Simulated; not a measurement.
# ScCo3B2, PBE: a self-consistent calculation at fixed positions

Program: an electronic-structure code (development build), plane waves with its own PAW datasets. The cell matches entry 1510621 of the Crystallography Open Database, at 1.018 times its volume per atom.

## Input

Lengths are in Å, energies in eV and positions fractional. Keys for the starting density, mixing and convergence are left out.

```yaml
crystal:
  lattice:
    - [4.917961, 0.0, 0.0]
    - [-2.458981, 4.259081, 0.0]
    - [0.0, 0.0, 2.994635]
  atoms:
    - { symbol: Sc, position: [0.0, 0.0, 0.0] }
    - { symbol: Co, position: [0.5, 0.0, 0.5] }
    - { symbol: Co, position: [0.5, 0.5, 0.5] }
    - { symbol: Co, position: [0.0, 0.5, 0.5] }
    - { symbol: B, position: [0.3333, 0.6667, 0.0] }
    - { symbol: B, position: [0.6666, 0.3333, 0.0] }
kpoints:
  mp_grid: { grid: [4, 4, 6], shift: [0.0, 0.0, 0.0] }
magnetization:
  spin_polarized: false
scf:
  occupations: { method: fermi_dirac }
  lower_state_search: "off"
hamiltonian:
  pseudopotentials: { kind: paw }
  xc: pbe
basis:
  ecutwfc: 420
```

## Result

- Free energy: -17829.4488 eV per cell, -2971.5748 eV per atom (its zero depends on the PAW datasets)
- Energy extrapolated to zero smearing: -17829.3919 eV per cell
- Valence electrons: 68
- k-points at the start of the run: 28
- Spin: not polarised

Electrons near each atom are the smooth valence density's integral over a sphere (radii in Å: Sc 1.40, Co 1.39, B 1.15). The spheres may overlap, only waves up to 11 Å⁻¹ are summed, and the values aren't ionic charges.

| Atom | Electrons |
|---|---|
| Sc 1 | 9.51 |
| Co 2 | 17.48 |
| Co 3 | 17.48 |
| Co 4 | 17.48 |
| B 5 | 3.12 |
| B 6 | 3.12 |

Long-wave Fourier components of the smooth valence density, as its integral over the cell times exp(-iG·r), in electrons:

| h k l | d, Å | Re | Im |
|---|---|---|---|
| 0 1 0 | 4.259 | -8.47 | 0.00 |
| 1 -1 0 | 4.259 | -8.47 | 0.00 |
| 1 0 0 | 4.259 | -8.47 | 0.00 |
| 0 0 1 | 2.995 | -28.8 | 0.00 |
| 1 -2 0 | 2.459 | -4.23 | 0.00 |
| 1 1 0 | 2.459 | -4.23 | 0.00 |
| 2 -1 0 | 2.459 | -4.23 | 0.00 |
| 0 1 1 | 2.450 | 15.4 | 0.00 |
| 0 1 -1 | 2.450 | 15.4 | 0.00 |
| 1 -1 1 | 2.450 | 15.4 | 0.00 |
| 1 -1 -1 | 2.450 | 15.4 | 0.00 |
| 1 0 1 | 2.450 | 15.4 | 0.00 |
| 1 0 -1 | 2.450 | 15.4 | 0.00 |
| 0 2 0 | 2.130 | 33.9 | 0.00 |

This state isn't known to be the ground state.
